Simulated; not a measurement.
# Sb2Cu6S6, a composed functional: a self-consistent calculation at fixed positions

Program: an electronic-structure code (development build), plane waves with its own PAW datasets. The cell is a known structure type with other elements put in, then strained and with its atoms displaced. It was generated, and needn't be a real material.

## Input

Lengths are in Å, energies in eV and positions fractional. Keys for the starting density, mixing and convergence are left out.

```yaml
crystal:
  lattice:
    - [5.176333, 3.018881, 2.694197]
    - [-5.147919, 2.933764, 2.733609]
    - [-0.059507, -5.937547, 2.69732]
  atoms:
    - { symbol: Sb, position: [0.978468, 0.019533, 0.993519] }
    - { symbol: Sb, position: [0.48758, 0.499306, 0.503965] }
    - { symbol: Cu, position: [0.462127, 0.265823, 0.92492] }
    - { symbol: Cu, position: [0.896141, 0.437567, 0.278523] }
    - { symbol: Cu, position: [0.298263, 0.895395, 0.439049] }
    - { symbol: Cu, position: [0.427894, 0.769048, 0.943781] }
    - { symbol: Cu, position: [0.7653, 0.9659, 0.408243] }
    - { symbol: Cu, position: [0.961674, 0.390669, 0.743041] }
    - { symbol: S, position: [0.559123, 0.242925, 0.265376] }
    - { symbol: S, position: [0.265116, 0.565106, 0.237104] }
    - { symbol: S, position: [0.239988, 0.255135, 0.604729] }
    - { symbol: S, position: [0.736176, 0.742019, 0.095139] }
    - { symbol: S, position: [0.766317, 0.069828, 0.758218] }
    - { symbol: S, position: [0.092471, 0.756199, 0.74812] }
kpoints:
  mp_grid: { grid: [3, 3, 3], shift: [0.5, 0.0, 0.0] }
magnetization:
  spin_polarized: false
scf:
  occupations: { method: fermi_dirac, width: 0.0591 }
  lower_state_search: "off"
hamiltonian:
  pseudopotentials: { kind: paw }
  xc:
    exchange: { pbe: { weight: 1.0, kappa: 1.051, mu: 0.1857 } }
    correlation: pbesol
basis:
  ecutwfc: 420
```

## Result

- Free energy: -58035.2105 eV per cell, -4145.3722 eV per atom (its zero depends on the PAW datasets)
- Energy extrapolated to zero smearing: -58035.2105 eV per cell
- Valence electrons: 180
- k-points at the start of the run: 14
- Spin: not polarised

Electrons near each atom are the smooth valence density's integral over a sphere (radii in Å: Sb 1.40, Cu 1.40, S 1.32). The spheres may overlap, only waves up to 11 Å⁻¹ are summed, and the values aren't ionic charges.

| Atom | Electrons |
|---|---|
| Sb 1 | 13.70 |
| Sb 2 | 13.61 |
| Cu 3 | 18.59 |
| Cu 4 | 18.37 |
| Cu 5 | 18.39 |
| Cu 6 | 18.77 |
| Cu 7 | 18.64 |
| Cu 8 | 18.55 |
| S 9 | 5.64 |
| S 10 | 5.64 |
| S 11 | 5.53 |
| S 12 | 5.64 |
| S 13 | 6.05 |
| S 14 | 5.43 |

Long-wave Fourier components of the smooth valence density, as its integral over the cell times exp(-iG·r), in electrons:

| h k l | d, Å | Re | Im |
|---|---|---|---|
| 0 1 0 | 6.017 | 1.46 | -5.10 |
| 1 0 0 | 6.016 | -6.03 | 3.53 |
| 0 0 1 | 5.993 | -2.48 | -0.71 |
| 1 0 -1 | 5.187 | -19.5 | -3.01 |
| 1 -1 0 | 5.162 | -18.7 | 12.8 |
| 0 1 -1 | 5.113 | -11.2 | -0.50 |
| 1 -1 -1 | 3.944 | 12.2 | -4.89 |
| 1 1 -1 | 3.914 | 0.70 | 2.89 |
| 1 -1 1 | 3.879 | 3.58 | 0.69 |
| 0 1 1 | 3.709 | 10.5 | -9.38 |
| 1 1 0 | 3.702 | 9.36 | -12.3 |
| 1 0 1 | 3.682 | 6.27 | -4.08 |
| 2 0 -1 | 3.135 | 36.5 | -25.3 |
| 1 0 -2 | 3.125 | -45.8 | -3.33 |

This state isn't known to be the ground state.
